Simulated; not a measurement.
# Yb4Er2Cu8, BLYP: a self-consistent calculation at fixed positions

Program: an electronic-structure code (development build), plane waves with its own PAW datasets. The cell is a known structure type with other elements put in, at an estimated volume. It was generated, and needn't be a real material.

## Input

Lengths are in Å, energies in eV and positions fractional. Keys for the starting density, mixing and convergence are left out.

```yaml
crystal:
  lattice:
    - [7.587545, 0.0, 0.0]
    - [0.0, 7.587545, 0.0]
    - [0.0, 0.0, 3.95065]
  atoms:
    - { symbol: Yb, position: [0.216, 0.784, 0.0] }
    - { symbol: Yb, position: [0.716, 0.716, 0.5] }
    - { symbol: Yb, position: [0.784, 0.216, 0.0] }
    - { symbol: Yb, position: [0.284, 0.284, 0.5] }
    - { symbol: Er, position: [0.0, 0.0, 0.5] }
    - { symbol: Er, position: [0.5, 0.5, 0.0] }
    - { symbol: Cu, position: [0.3482, 0.0926, 0.0] }
    - { symbol: Cu, position: [0.4074, 0.8482, 0.5] }
    - { symbol: Cu, position: [0.6518, 0.9074, 0.0] }
    - { symbol: Cu, position: [0.5926, 0.1518, 0.5] }
    - { symbol: Cu, position: [0.8482, 0.4074, 0.5] }
    - { symbol: Cu, position: [0.9074, 0.6518, 0.0] }
    - { symbol: Cu, position: [0.1518, 0.5926, 0.5] }
    - { symbol: Cu, position: [0.0926, 0.3482, 0.0] }
kpoints:
  mp_grid: { grid: [3, 3, 5], shift: [0.5, 0.5, 0.0] }
magnetization:
  spin_polarized: false
scf:
  occupations: { method: fermi_dirac }
  lower_state_search: "off"
hamiltonian:
  pseudopotentials: { kind: paw }
  xc: blyp
basis:
  ecutwfc: 420
```

## Result

- Free energy: -132558.1463 eV per cell, -9468.4390 eV per atom (its zero depends on the PAW datasets)
- Energy extrapolated to zero smearing: -132557.3995 eV per cell
- Valence electrons: 292
- k-points at the start of the run: 9
- Spin: not polarised

Electrons near each atom are the smooth valence density's integral over a sphere (radii in Å: Yb 1.40, Er 1.40, Cu 1.40). The spheres may overlap, only waves up to 11 Å⁻¹ are summed, and the values aren't ionic charges.

| Atom | Electrons |
|---|---|
| Yb 1 | 22.64 |
| Yb 2 | 22.64 |
| Yb 3 | 22.64 |
| Yb 4 | 22.64 |
| Er 5 | 20.15 |
| Er 6 | 20.15 |
| Cu 7 | 18.82 |
| Cu 8 | 18.82 |
| Cu 9 | 18.82 |
| Cu 10 | 18.82 |
| Cu 11 | 18.82 |
| Cu 12 | 18.82 |
| Cu 13 | 18.82 |
| Cu 14 | 18.82 |

Long-wave Fourier components of the smooth valence density, as its integral over the cell times exp(-iG·r), in electrons:

| h k l | d, Å | Re | Im |
|---|---|---|---|
| 1 1 0 | 5.365 | -25.6 | 0.00 |
| 1 -1 0 | 5.365 | -25.6 | 0.00 |
| 0 2 0 | 3.794 | -30.4 | 0.00 |
| 2 0 0 | 3.794 | -30.4 | 0.00 |
| 0 1 1 | 3.504 | -0.69 | 0.00 |
| 0 1 -1 | 3.504 | -0.69 | 0.00 |
| 1 0 1 | 3.504 | -0.69 | 0.00 |
| 1 0 -1 | 3.504 | -0.69 | 0.00 |
| 1 2 0 | 3.393 | 14.3 | 0.00 |
| 1 -2 0 | 3.393 | -14.3 | 0.00 |
| 2 1 0 | 3.393 | 14.3 | 0.00 |
| 2 -1 0 | 3.393 | -14.3 | 0.00 |
| 1 1 1 | 3.181 | 11.2 | 0.00 |
| 1 1 -1 | 3.181 | 11.2 | 0.00 |

This state isn't known to be the ground state.
